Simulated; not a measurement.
# CaBi3, r2SCAN: a self-consistent calculation at fixed positions

Program: an electronic-structure code (development build), plane waves with its own PAW datasets. The cell is a known structure type with other elements put in, then strained and with its atoms displaced. It was generated, and needn't be a real material.

## Input

Lengths are in Å, energies in eV and positions fractional. Keys for the starting density, mixing and convergence are left out.

```yaml
crystal:
  lattice:
    - [4.659624, 0.07082, -0.094002]
    - [0.07082, 4.795923, 0.071692]
    - [-0.094002, 0.071692, 4.870926]
  atoms:
    - { symbol: Ca, position: [0.996658, 0.949672, 0.007903] }
    - { symbol: Bi, position: [0.010701, 0.520855, 0.509006] }
    - { symbol: Bi, position: [0.481819, 0.018434, 0.433198] }
    - { symbol: Bi, position: [0.468022, 0.492121, 0.006479] }
kpoints:
  mp_grid: { grid: [4, 4, 4], shift: [0.5, 0.5, 0.0] }
magnetization:
  spin_polarized: false
scf:
  occupations: { method: fermi_dirac, width: 0.0164 }
  lower_state_search: "off"
hamiltonian:
  pseudopotentials: { kind: paw }
  xc: r2scan
basis:
  ecutwfc: 500
```

## Result

- Free energy: -39055.4624 eV per cell, -9763.8656 eV per atom (its zero depends on the PAW datasets)
- Energy extrapolated to zero smearing: -39055.4609 eV per cell
- Valence electrons: 55
- k-points at the start of the run: 32
- Spin: not polarised

Electrons near each atom are the smooth valence density's integral over a sphere (radii in Å: Ca 1.40, Bi 1.40). The spheres may overlap, only waves up to 11 Å⁻¹ are summed, and the values aren't ionic charges.

| Atom | Electrons |
|---|---|
| Ca 1 | 8.52 |
| Bi 2 | 12.91 |
| Bi 3 | 12.95 |
| Bi 4 | 12.94 |

Long-wave Fourier components of the smooth valence density, as its integral over the cell times exp(-iG·r), in electrons:

| h k l | d, Å | Re | Im |
|---|---|---|---|
| 0 0 1 | 4.866 | -2.86 | -4.87 |
| 0 1 0 | 4.793 | -4.12 | 1.99 |
| 1 0 0 | 4.655 | -3.48 | -4.11 |
| 0 1 1 | 3.468 | -2.88 | -2.85 |
| 1 0 -1 | 3.433 | -3.03 | -4.32 |
| 1 1 0 | 3.392 | -3.30 | 6.03 |
| 0 1 -1 | 3.364 | -2.03 | 5.31 |
| 1 0 1 | 3.299 | -3.84 | 3.87 |
| 1 -1 0 | 3.289 | -2.89 | -3.02 |
| 1 1 -1 | 2.793 | 25.7 | 0.09 |
| 1 -1 -1 | 2.790 | 26.5 | -0.41 |
| 1 1 1 | 2.773 | 25.6 | 4.10 |
| 1 -1 1 | 2.665 | 23.8 | 3.25 |
| 0 0 2 | 2.433 | 20.6 | 2.83 |

This state isn't known to be the ground state.
